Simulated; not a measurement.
# S, r2SCANh: a self-consistent calculation at fixed positions

Program: an electronic-structure code (development build), plane waves with its own PAW datasets. The cell is a known structure type with other elements put in, then strained and with its atoms displaced. It was generated, and needn't be a real material.

## Input

Lengths are in Å, energies in eV and positions fractional. Keys for the starting density, mixing and convergence are left out.

```yaml
crystal:
  lattice:
    - [-1.811016, 1.81575, 1.701809]
    - [1.893093, -1.832137, 1.800272]
    - [1.805251, 1.826372, -1.718195]
  atoms:
    - { symbol: S, position: [0.116472, 0.027943, 0.059582] }
kpoints:
  mp_grid: { grid: [5, 4, 4], shift: [0, 0, 0] }
magnetization:
  spin_polarized: false
scf:
  occupations: { method: fermi_dirac, width: 0.0237 }
hamiltonian:
  pseudopotentials: { kind: paw }
  xc: r2scanh
basis:
  ecutwfc: 500
```

## Result

The hybrid ran on the mesh above. Its free energy and density were then corrected to a 7×7×7 mesh, by adding the change that an r2SCAN run showed between the two meshes.

- Free energy: -903.7686 eV per cell, -903.7686 eV per atom (its zero depends on the PAW datasets)
- Valence electrons: 6
- k-points at the start of the run: 42
- Spin: not polarised

Electrons near each atom are the smooth valence density's integral over a sphere (radii in Å: S 1.32). The spheres may overlap, only waves up to 11 Å⁻¹ are summed, and the values aren't ionic charges.

| Atom | Electrons |
|---|---|
| S 1 | 4.70 |

Long-wave Fourier components of the smooth valence density, as its integral over the cell times exp(-iG·r), in electrons:

| h k l | d, Å | Re | Im |
|---|---|---|---|
| 0 1 0 | 2.601 | 1.79 | -0.32 |
| 1 -1 0 | 2.598 | 1.53 | -0.95 |
| 0 0 1 | 2.590 | 1.66 | -0.65 |
| 0 1 -1 | 2.535 | 1.65 | 0.33 |
| 1 0 0 | 2.512 | 1.23 | -1.11 |
| 1 0 -1 | 2.485 | 1.50 | -0.56 |
| 1 -1 -1 | 1.848 | 0.47 | -0.09 |
| 1 -1 1 | 1.821 | 0.25 | -0.34 |
| 1 1 -1 | 1.750 | 0.27 | -0.16 |
| 1 -2 0 | 1.519 | 0.05 | -0.02 |
| 0 1 1 | 1.511 | 0.04 | -0.03 |
| 1 -2 1 | 1.498 | 0.01 | -0.01 |
| 1 1 -2 | 1.433 | -0.05 | 0.01 |
| 2 0 -1 | 1.426 | -0.02 | 0.04 |

This state isn't known to be the ground state.
